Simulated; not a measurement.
# S2Na4O8, PBE: a self-consistent calculation at fixed positions

Program: an electronic-structure code (development build), plane waves with its own PAW datasets. The cell is strained, with displaced atoms. It was generated, and needn't be a real material.

## Input

Lengths are in Å, energies in eV and positions fractional. Keys for the starting density, mixing and convergence are left out.

```yaml
crystal:
  lattice:
    - [-3.062001, -0.042341, 5.12441]
    - [2.750728, -0.037604, 4.937646]
    - [2.91134, 6.328639, -0.143768]
  atoms:
    - { symbol: S, position: [0.130059, 0.123195, 0.247204] }
    - { symbol: S, position: [0.878517, 0.87276, 0.751722] }
    - { symbol: Na, position: [0.426737, 0.448012, 0.250285] }
    - { symbol: Na, position: [0.815221, 0.803868, 0.245501] }
    - { symbol: Na, position: [0.561256, 0.565869, 0.750427] }
    - { symbol: Na, position: [0.184442, 0.18389, 0.753359] }
    - { symbol: O, position: [0.299246, 0.131895, 0.108162] }
    - { symbol: O, position: [0.132971, 0.294572, 0.384177] }
    - { symbol: O, position: [0.253257, 0.808539, 0.393006] }
    - { symbol: O, position: [0.822993, 0.245961, 0.11196] }
    - { symbol: O, position: [0.709184, 0.869329, 0.885775] }
    - { symbol: O, position: [0.856823, 0.713211, 0.60434] }
    - { symbol: O, position: [0.747272, 0.176967, 0.613126] }
    - { symbol: O, position: [0.171713, 0.752059, 0.888524] }
kpoints:
  mp_grid: { grid: [4, 4, 3], shift: [0.0, 0.5, 0.5] }
magnetization:
  spin_polarized: false
scf:
  occupations: { method: fermi_dirac }
  lower_state_search: "off"
hamiltonian:
  pseudopotentials: { kind: paw }
  xc: pbe
basis:
  ecutwfc: 420
```

## Result

- Free energy: -12294.2074 eV per cell, -878.1577 eV per atom (its zero depends on the PAW datasets)
- Energy extrapolated to zero smearing: -12294.2074 eV per cell
- Valence electrons: 96
- k-points at the start of the run: 24
- Spin: not polarised

Electrons near each atom are the smooth valence density's integral over a sphere (radii in Å: S 1.32, Na 1.40, O 0.95). The spheres may overlap, only waves up to 11 Å⁻¹ are summed, and the values aren't ionic charges.

| Atom | Electrons |
|---|---|
| S 1 | 9.09 |
| S 2 | 9.72 |
| Na 3 | 8.32 |
| Na 4 | 8.33 |
| Na 5 | 8.31 |
| Na 6 | 8.31 |
| O 7 | 5.81 |
| O 8 | 5.94 |
| O 9 | 5.84 |
| O 10 | 5.84 |
| O 11 | 5.87 |
| O 12 | 5.91 |
| O 13 | 5.95 |
| O 14 | 5.93 |

Long-wave Fourier components of the smooth valence density, as its integral over the cell times exp(-iG·r), in electrons:

| h k l | d, Å | Re | Im |
|---|---|---|---|
| 0 0 1 | 6.326 | 0.40 | 0.01 |
| 1 1 0 | 5.023 | 0.02 | 0.41 |
| 1 0 -1 | 4.800 | 6.96 | 0.01 |
| 1 0 0 | 4.770 | 6.40 | -0.21 |
| 0 1 0 | 4.575 | 5.86 | 1.16 |
| 0 1 1 | 4.554 | -4.32 | 0.76 |
| 1 1 -1 | 3.964 | -3.13 | -0.57 |
| 1 1 1 | 3.904 | 2.59 | 0.54 |
| 1 0 -2 | 3.282 | -11.5 | -0.10 |
| 1 0 1 | 3.253 | -10.8 | -0.38 |
| 0 1 -1 | 3.206 | 10.6 | -1.78 |
| 0 1 2 | 3.184 | -9.37 | -0.74 |
| 0 0 2 | 3.163 | -25.3 | 0.05 |
| 2 1 -1 | 2.913 | 26.9 | 1.54 |

This state isn't known to be the ground state.
